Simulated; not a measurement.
# NaInO2, r2SCAN: a self-consistent calculation at fixed positions

Program: an electronic-structure code (development build), plane waves with its own PAW datasets. The cell is a known structure type with other elements put in, at an estimated volume. It was generated, and needn't be a real material.

## Input

Lengths are in Å, energies in eV and positions fractional. Keys for the starting density, mixing and convergence are left out.

```yaml
crystal:
  lattice:
    - [1.530559, 2.651005, 0.0]
    - [-1.530559, 2.651005, 0.0]
    - [0.0, -1.767337, 5.649759]
  atoms:
    - { symbol: Na, position: [0.0, 0.0, 0.0] }
    - { symbol: In, position: [0.5, 0.5, 0.5] }
    - { symbol: O, position: [0.228, 0.228, 0.684] }
    - { symbol: O, position: [0.772, 0.772, 0.316] }
kpoints:
  mp_grid: { grid: [7, 7, 3], shift: [0.0, 0.0, 0.5] }
magnetization:
  spin_polarized: false
scf:
  occupations: { method: methfessel_paxton, width: 0.0126 }
  lower_state_search: "off"
hamiltonian:
  pseudopotentials: { kind: paw }
  xc: r2scan
basis:
  ecutwfc: 500
```

## Result

- Free energy: -8238.8496 eV per cell, -2059.7124 eV per atom (its zero depends on the PAW datasets)
- Energy extrapolated to zero smearing: -8238.8496 eV per cell
- Valence electrons: 34
- k-points at the start of the run: 44
- Spin: not polarised

Electrons near each atom are the smooth valence density's integral over a sphere (radii in Å: Na 1.40, In 1.40, O 0.95). The spheres may overlap, only waves up to 11 Å⁻¹ are summed, and the values aren't ionic charges.

| Atom | Electrons |
|---|---|
| Na 1 | 8.36 |
| In 2 | 12.30 |
| O 3 | 5.85 |
| O 4 | 5.85 |

Long-wave Fourier components of the smooth valence density, as its integral over the cell times exp(-iG·r), in electrons:

| h k l | d, Å | Re | Im |
|---|---|---|---|
| 0 0 1 | 5.650 | -7.32 | 0.00 |
| 0 0 2 | 2.825 | 7.64 | 0.00 |
| 1 0 0 | 2.619 | 0.74 | 0.00 |
| 0 1 0 | 2.619 | 0.74 | 0.00 |
| 1 1 -1 | 2.619 | 0.74 | 0.00 |
| 1 0 -1 | 2.530 | 4.88 | 0.00 |
| 0 1 -1 | 2.530 | 4.88 | 0.00 |
| 1 1 0 | 2.530 | 4.88 | 0.00 |
| 1 0 1 | 2.247 | 17.6 | 0.00 |
| 0 1 1 | 2.247 | 17.6 | 0.00 |
| 1 1 -2 | 2.247 | 17.6 | 0.00 |
| 1 0 -2 | 2.088 | 4.46 | 0.00 |
| 0 1 -2 | 2.088 | 4.46 | 0.00 |
| 1 1 1 | 2.088 | 4.46 | 0.00 |

This state isn't known to be the ground state.
